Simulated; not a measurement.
# B4Er2C4P, LDA: a self-consistent calculation at fixed positions

Program: an electronic-structure code (development build), plane waves with its own PAW datasets. The cell is a crystal's, with a point defect. It was generated, and needn't be a real material.

## Input

Lengths are in Å, energies in eV and positions fractional. Keys for the starting density, mixing and convergence are left out.

```yaml
crystal:
  lattice:
    - [5.462834, 0.030448, 0.022973]
    - [0.030448, 5.452372, -0.003431]
    - [0.015106, -0.002256, 3.546135]
  atoms:
    - { symbol: B, position: [0.366435, 0.861404, 0.481086] }
    - { symbol: B, position: [0.152841, 0.367214, 0.505778] }
    - { symbol: B, position: [0.641812, 0.12994, 0.512406] }
    - { symbol: B, position: [0.849184, 0.624682, 0.515091] }
    - { symbol: Er, position: [0.997524, 0.99096, 0.020694] }
    - { symbol: Er, position: [0.509004, 0.508656, 0.999237] }
    - { symbol: C, position: [0.150661, 0.646782, 0.519429] }
    - { symbol: C, position: [0.338149, 0.164202, 0.500725] }
    - { symbol: C, position: [0.853573, 0.339709, 0.518] }
    - { symbol: C, position: [0.663682, 0.833183, 0.50068] }
    - { symbol: P, position: [0.53253, 0.012666, 0.934376] }
kpoints:
  mp_grid: { grid: [4, 4, 5], shift: [0.5, 0.0, 0.5] }
magnetization:
  spin_polarized: false
scf:
  occupations: { method: gaussian, width: 0.2186 }
  lower_state_search: "off"
hamiltonian:
  pseudopotentials: { kind: paw }
  xc: lda
basis:
  ecutwfc: 420
```

## Result

- Free energy: -26021.1437 eV per cell, -2365.5585 eV per atom (its zero depends on the PAW datasets)
- Energy extrapolated to zero smearing: -26020.7955 eV per cell
- Valence electrons: 77
- k-points at the start of the run: 40
- Spin: not polarised

Electrons near each atom are the smooth valence density's integral over a sphere (radii in Å: B 1.15, Er 1.40, C 1.06, P 1.39). The spheres may overlap, only waves up to 11 Å⁻¹ are summed, and the values aren't ionic charges.

| Atom | Electrons |
|---|---|
| B 1 | 3.71 |
| B 2 | 3.88 |
| B 3 | 4.08 |
| B 4 | 3.81 |
| Er 5 | 20.26 |
| Er 6 | 20.28 |
| C 7 | 4.16 |
| C 8 | 4.30 |
| C 9 | 4.17 |
| C 10 | 4.41 |
| P 11 | 5.89 |

Long-wave Fourier components of the smooth valence density, as its integral over the cell times exp(-iG·r), in electrons:

| h k l | d, Å | Re | Im |
|---|---|---|---|
| 1 0 0 | 5.462 | -3.29 | 2.15 |
| 0 1 0 | 5.452 | 2.99 | 1.68 |
| 1 1 0 | 3.881 | 23.8 | 0.11 |
| 1 -1 0 | 3.837 | 24.6 | 0.10 |
| 0 0 1 | 3.546 | 16.5 | -0.24 |
| 1 0 1 | 2.986 | -2.26 | -0.82 |
| 0 1 -1 | 2.974 | 1.57 | 3.34 |
| 0 1 1 | 2.971 | 2.19 | -0.10 |
| 1 0 -1 | 2.963 | -1.49 | 3.55 |
| 2 0 0 | 2.731 | 24.0 | -1.64 |
| 0 2 0 | 2.726 | 24.4 | -0.39 |
| 1 1 1 | 2.624 | 29.6 | -2.35 |
| 1 -1 1 | 2.613 | 28.9 | -3.31 |
| 1 1 -1 | 2.611 | 30.0 | 1.93 |

This state isn't known to be the ground state.
